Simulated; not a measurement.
# Bi2N4BrGd, a composed functional +U: a self-consistent calculation at fixed positions

Program: an electronic-structure code (development build), plane waves with its own PAW datasets. The cell is a known structure type with other elements put in, then strained and with its atoms displaced. It was generated, and needn't be a real material.

## Input

Lengths are in Å, energies in eV and positions fractional. Keys for the starting density, mixing and convergence are left out.

```yaml
crystal:
  lattice:
    - [3.941846, 0.033878, -0.017723]
    - [0.033878, 3.967633, -0.001518]
    - [-0.040797, -0.003495, 9.161555]
  atoms:
    - { symbol: Bi, position: [0.506899, 0.506954, 0.717794] }
    - { symbol: Bi, position: [0.458608, 0.557438, 0.292587] }
    - { symbol: "N", position: [0.452589, 0.018044, 0.863874] }
    - { symbol: "N", position: [0.044965, 0.451035, 0.845829] }
    - { symbol: "N", position: [0.468671, 0.099031, 0.1508] }
    - { symbol: "N", position: [0.976158, 0.489547, 0.183656] }
    - { symbol: Br, position: [0.955545, 0.994157, 0.490976] }
    - { symbol: Gd, position: [0.978689, 0.981844, 0.994651] }
kpoints:
  mp_grid: { grid: [5, 5, 2], shift: [0.5, 0.0, 0.0] }
magnetization:
  spin_polarized: false
scf:
  occupations: { method: fermi_dirac }
hamiltonian:
  pseudopotentials: { kind: paw }
  xc: { exchange: r2scan, correlation: pbe }
  hubbard:
    projectors: all-electron-ortho-atomic
    sites: [{ species: Gd, l: f, u_eff: 4.63 }]
basis:
  ecutwfc: 500
```

## Result

- Free energy: -38482.8577 eV per cell, -4810.3572 eV per atom (its zero depends on the PAW datasets)
- Energy extrapolated to zero smearing: -38482.7645 eV per cell
- Valence electrons: 75
- k-points at the start of the run: 26
- Spin: not polarised

Electrons near each atom are the smooth valence density's integral over a sphere (radii in Å: Bi 1.40, N 1.02, Br 1.40, Gd 1.40). The spheres may overlap, only waves up to 11 Å⁻¹ are summed, and the values aren't ionic charges.

| Atom | Electrons |
|---|---|
| Bi 1 | 12.70 |
| Bi 2 | 12.77 |
| N 3 | 4.70 |
| N 4 | 4.73 |
| N 5 | 4.62 |
| N 6 | 4.68 |
| Br 7 | 6.13 |
| Gd 8 | 15.89 |

Eigenvalues of the Hubbard occupation matrices (for one spin):

- Gd 8 4f: 0.01 0.01 0.01 0.60 0.99 0.99 1.00

Long-wave Fourier components of the smooth valence density, as its integral over the cell times exp(-iG·r), in electrons:

| h k l | d, Å | Re | Im |
|---|---|---|---|
| 0 0 1 | 9.161 | 14.6 | -0.31 |
| 0 0 2 | 4.581 | -7.23 | 3.77 |
| 0 1 0 | 3.967 | -2.88 | 1.21 |
| 1 0 0 | 3.941 | -2.64 | -1.73 |
| 0 1 -1 | 3.641 | 11.1 | -2.45 |
| 0 1 1 | 3.640 | 15.1 | -1.84 |
| 1 0 -1 | 3.632 | 12.6 | -0.11 |
| 1 0 1 | 3.609 | 10.5 | -0.91 |
| 0 0 3 | 3.054 | 5.17 | 2.36 |
| 1 0 -2 | 3.001 | 22.2 | 3.18 |
| 0 1 -2 | 3.000 | 30.9 | -0.79 |
| 0 1 2 | 2.998 | 26.7 | 0.44 |
| 1 0 2 | 2.974 | 27.2 | 4.63 |
| 1 1 0 | 2.820 | 14.1 | 1.76 |

This state isn't known to be the ground state.
